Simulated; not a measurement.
# Hg2Sr3O6, PBE: a self-consistent calculation at fixed positions

Program: an electronic-structure code (development build), plane waves with its own PAW datasets. The cell is a crystal's, with a point defect. It was generated, and needn't be a real material.

## Input

Lengths are in Å, energies in eV and positions fractional. Keys for the starting density, mixing and convergence are left out.

```yaml
crystal:
  lattice:
    - [3.863803, 0.025373, -0.08353]
    - [-1.909928, 3.373313, -0.002408]
    - [-0.413836, -0.252705, 19.057946]
  atoms:
    - { symbol: Hg, position: [0.366978, 0.001553, 0.664374] }
    - { symbol: Hg, position: [0.615923, 0.608158, 0.001373] }
    - { symbol: Sr, position: [0.372464, 0.992566, 0.164235] }
    - { symbol: Sr, position: [0.996931, 0.371303, 0.835192] }
    - { symbol: Sr, position: [0.619063, 0.635576, 0.498509] }
    - { symbol: O, position: [0.6222, 0.629952, 0.103249] }
    - { symbol: O, position: [0.368857, 0.007359, 0.767395] }
    - { symbol: O, position: [0.993492, 0.368517, 0.435604] }
    - { symbol: O, position: [0.619391, 0.623313, 0.896894] }
    - { symbol: O, position: [0.991958, 0.364742, 0.231992] }
    - { symbol: O, position: [0.386316, 0.011752, 0.564007] }
kpoints:
  mp_grid: { grid: [5, 5, 1], shift: [0.0, 0.5, 0.5] }
magnetization:
  spin_polarized: true
scf:
  occupations: { method: gaussian, width: 0.0133 }
hamiltonian:
  pseudopotentials: { kind: paw }
  xc: pbe
total_charge: 1
basis:
  ecutwfc: 420
```

## Result

- Free energy: -41669.5594 eV per cell, -3788.1418 eV per atom (its zero depends on the PAW datasets)
- Energy extrapolated to zero smearing: -41669.5585 eV per cell
- Valence electrons: 105
- k-points at the start of the run: 13
- Spin: collinear
- Total spin moment of the cell: about 3.0 μB

Electrons near each atom are the smooth valence density's integral over a sphere (radii in Å: Hg 1.40, Sr 1.40, O 0.95). The spheres may overlap, only waves up to 11 Å⁻¹ are summed, and the values aren't ionic charges. The spin moments are the program's own, from other spheres that don't overlap.

| Atom | Electrons | Spin moment, μB |
|---|---|---|
| Hg 1 | 18.86 | 0.03 |
| Hg 2 | 18.80 | 0.02 |
| Sr 3 | 8.08 | 0.01 |
| Sr 4 | 8.09 | 0.00 |
| Sr 5 | 8.08 | 0.01 |
| O 6 | 5.63 | 0.11 |
| O 7 | 5.59 | 0.17 |
| O 8 | 5.32 | 1.03 |
| O 9 | 5.61 | 0.10 |
| O 10 | 5.30 | 1.09 |
| O 11 | 5.63 | 0.16 |

Long-wave Fourier components of the smooth valence density, as its integral over the cell times exp(-iG·r), in electrons:

| h k l | d, Å | Re | Im |
|---|---|---|---|
| 0 0 1 | 19.040 | 9.69 | 16.6 |
| 0 0 2 | 9.520 | 10.1 | -16.7 |
| 0 0 3 | 6.347 | -0.63 | -0.04 |
| 0 0 4 | 4.760 | 6.57 | 13.1 |
| 0 0 5 | 3.808 | 6.99 | -13.7 |
| 0 1 0 | 3.385 | -2.26 | 8.20 |
| 1 0 0 | 3.372 | -26.1 | -0.74 |
| 1 0 -1 | 3.349 | -17.6 | 27.4 |
| 0 1 -1 | 3.348 | -19.2 | -3.63 |
| 1 -1 0 | 3.336 | -1.19 | -10.2 |
| 0 1 1 | 3.318 | -20.3 | 26.1 |
| 1 -1 -1 | 3.300 | 10.0 | 11.9 |
| 1 0 1 | 3.292 | 3.27 | 5.09 |
| 1 -1 1 | 3.273 | 33.7 | -3.16 |

This state isn't known to be the ground state.
